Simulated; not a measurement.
# W2O4, LDA with spin-orbit coupling: a self-consistent calculation at fixed positions

Program: an electronic-structure code (development build), plane waves with its own PAW datasets. The cell is strained, with displaced atoms. It was generated, and needn't be a real material.

## Input

Lengths are in Å, energies in eV and positions fractional. Keys for the starting density, mixing and convergence are left out.

```yaml
crystal:
  lattice:
    - [4.727149, -0.02407, -0.009135]
    - [-0.02407, 5.084293, -0.045812]
    - [-0.005207, -0.026111, 2.73808]
  atoms:
    - { symbol: W, position: [0.016255, 0.000758, 0.989146], spin: 1, spin_axis: [-0.0019, -0.00954, 0.99995] }
    - { symbol: W, position: [0.496179, 0.489931, 0.528225], spin: 1, spin_axis: [-0.0019, -0.00954, 0.99995] }
    - { symbol: O, position: [0.321878, 0.32464, 0.013089] }
    - { symbol: O, position: [0.185125, 0.796723, 0.518601] }
    - { symbol: O, position: [0.683802, 0.705377, 0.949531] }
    - { symbol: O, position: [0.811582, 0.191934, 0.46658] }
kpoints:
  mp_grid: { grid: [4, 4, 7], shift: [0.5, 0.0, 0.5] }
magnetization:
  noncollinear: true
  spin_orbit: true
scf:
  occupations: { method: fermi_dirac }
hamiltonian:
  pseudopotentials: { kind: paw_fr }
  xc: lda
basis:
  ecutwfc: 420
```

## Result

- Free energy: -22526.7407 eV per cell, -3754.4568 eV per atom (its zero depends on the PAW datasets)
- Energy extrapolated to zero smearing: -22526.6981 eV per cell
- Valence electrons: 52
- k-points at the start of the run: 112
- Spin: spinor wavefunctions, with every site's spin moment under 0.01 μB

Electrons near each atom are the smooth valence density's integral over a sphere (radii in Å: W 1.40, O 0.95). The spheres may overlap, only waves up to 11 Å⁻¹ are summed, and the values aren't ionic charges.

| Atom | Electrons |
|---|---|
| W 1 | 13.48 |
| W 2 | 13.94 |
| O 3 | 6.01 |
| O 4 | 5.88 |
| O 5 | 5.84 |
| O 6 | 5.82 |

Long-wave Fourier components of the smooth valence density, as its integral over the cell times exp(-iG·r), in electrons:

| h k l | d, Å | Re | Im |
|---|---|---|---|
| 0 1 0 | 5.083 | -0.40 | -0.21 |
| 1 0 0 | 4.727 | -0.38 | -1.13 |
| 1 -1 0 | 3.479 | 19.1 | -0.22 |
| 1 1 0 | 3.445 | 19.5 | 0.97 |
| 0 0 1 | 2.738 | -0.04 | 2.18 |
| 0 2 0 | 2.542 | 0.08 | 1.35 |
| 0 1 -1 | 2.429 | 8.40 | 1.20 |
| 0 1 1 | 2.392 | 3.23 | -0.68 |
| 1 0 -1 | 2.373 | 4.91 | 0.55 |
| 1 0 1 | 2.365 | 4.55 | -1.52 |
| 2 0 0 | 2.364 | 0.80 | -0.79 |
| 1 -2 0 | 2.248 | -8.31 | 0.10 |
| 1 2 0 | 2.229 | 8.21 | -2.48 |
| 1 -1 1 | 2.162 | 11.9 | 2.24 |

This state isn't known to be the ground state.
